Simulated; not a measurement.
# Cs4Sn2As4, r2SCAN0: a self-consistent calculation at fixed positions

Program: an electronic-structure code (development build), plane waves with its own PAW datasets. The cell is strained, with displaced atoms. It was generated, and needn't be a real material.

## Input

Lengths are in Å, energies in eV and positions fractional. Keys for the starting density, mixing and convergence are left out.

```yaml
crystal:
  lattice:
    - [0.016901, -0.004687, 6.820154]
    - [7.189049, -3.759654, 3.430497]
    - [7.189751, 3.793019, -3.394869]
  atoms:
    - { symbol: Cs, position: [0.328126, 0.021514, 0.696519] }
    - { symbol: Cs, position: [0.641929, 0.986574, 0.304005] }
    - { symbol: Cs, position: [0.165749, 0.681203, 0.022072] }
    - { symbol: Cs, position: [0.857166, 0.29402, 0.996871] }
    - { symbol: Sn, position: [0.274258, 0.494154, 0.502897] }
    - { symbol: Sn, position: [0.764516, 0.492159, 0.514973] }
    - { symbol: As, position: [0.313718, 0.794758, 0.417861] }
    - { symbol: As, position: [0.650575, 0.234347, 0.571658] }
    - { symbol: As, position: [0.173918, 0.443437, 0.767137] }
    - { symbol: As, position: [0.822888, 0.5786, 0.230138] }
kpoints:
  mp_grid: { grid: [2, 2, 2], shift: [0, 0, 0] }
magnetization:
  spin_polarized: false
scf:
  occupations: { method: methfessel_paxton, width: 0.1725 }
hamiltonian:
  pseudopotentials: { kind: paw }
  xc: r2scan0
basis:
  ecutwfc: 500
```

## Result

The hybrid ran on the mesh above. Its free energy and density were then corrected to a 4×3×3 mesh, by adding the change that an r2SCAN run showed between the two meshes.

- Free energy: -54282.0653 eV per cell, -5428.2065 eV per atom (its zero depends on the PAW datasets)
- Valence electrons: 124
- k-points at the start of the run: 8
- Spin: not polarised

Electrons near each atom are the smooth valence density's integral over a sphere (radii in Å: Cs 1.40, Sn 1.40, As 1.40). The spheres may overlap, only waves up to 11 Å⁻¹ are summed, and the values aren't ionic charges.

| Atom | Electrons |
|---|---|
| Cs 1 | 6.70 |
| Cs 2 | 6.70 |
| Cs 3 | 6.69 |
| Cs 4 | 6.70 |
| Sn 5 | 12.44 |
| Sn 6 | 12.33 |
| As 7 | 14.06 |
| As 8 | 14.26 |
| As 9 | 14.13 |
| As 10 | 14.10 |

Long-wave Fourier components of the smooth valence density, as its integral over the cell times exp(-iG·r), in electrons:

| h k l | d, Å | Re | Im |
|---|---|---|---|
| 0 1 1 | 7.189 | 34.4 | -1.34 |
| 0 0 1 | 6.696 | -36.5 | -0.26 |
| 0 1 0 | 6.670 | -35.4 | -0.45 |
| 1 1 0 | 6.174 | -0.36 | 1.06 |
| 1 0 -1 | 6.150 | 2.04 | 0.81 |
| 1 1 -1 | 5.064 | 2.37 | -0.80 |
| 1 0 0 | 5.057 | -1.45 | -2.30 |
| 1 1 1 | 4.149 | -25.6 | -0.10 |
| 1 2 0 | 4.141 | 24.9 | -5.33 |
| 1 0 -2 | 4.139 | -26.0 | 0.23 |
| 1 -1 -1 | 4.123 | 23.4 | 4.66 |
| 0 1 2 | 4.055 | -22.8 | 0.87 |
| 0 2 1 | 4.038 | -20.7 | -2.78 |
| 1 2 1 | 3.931 | -1.23 | -0.49 |

This state isn't known to be the ground state.
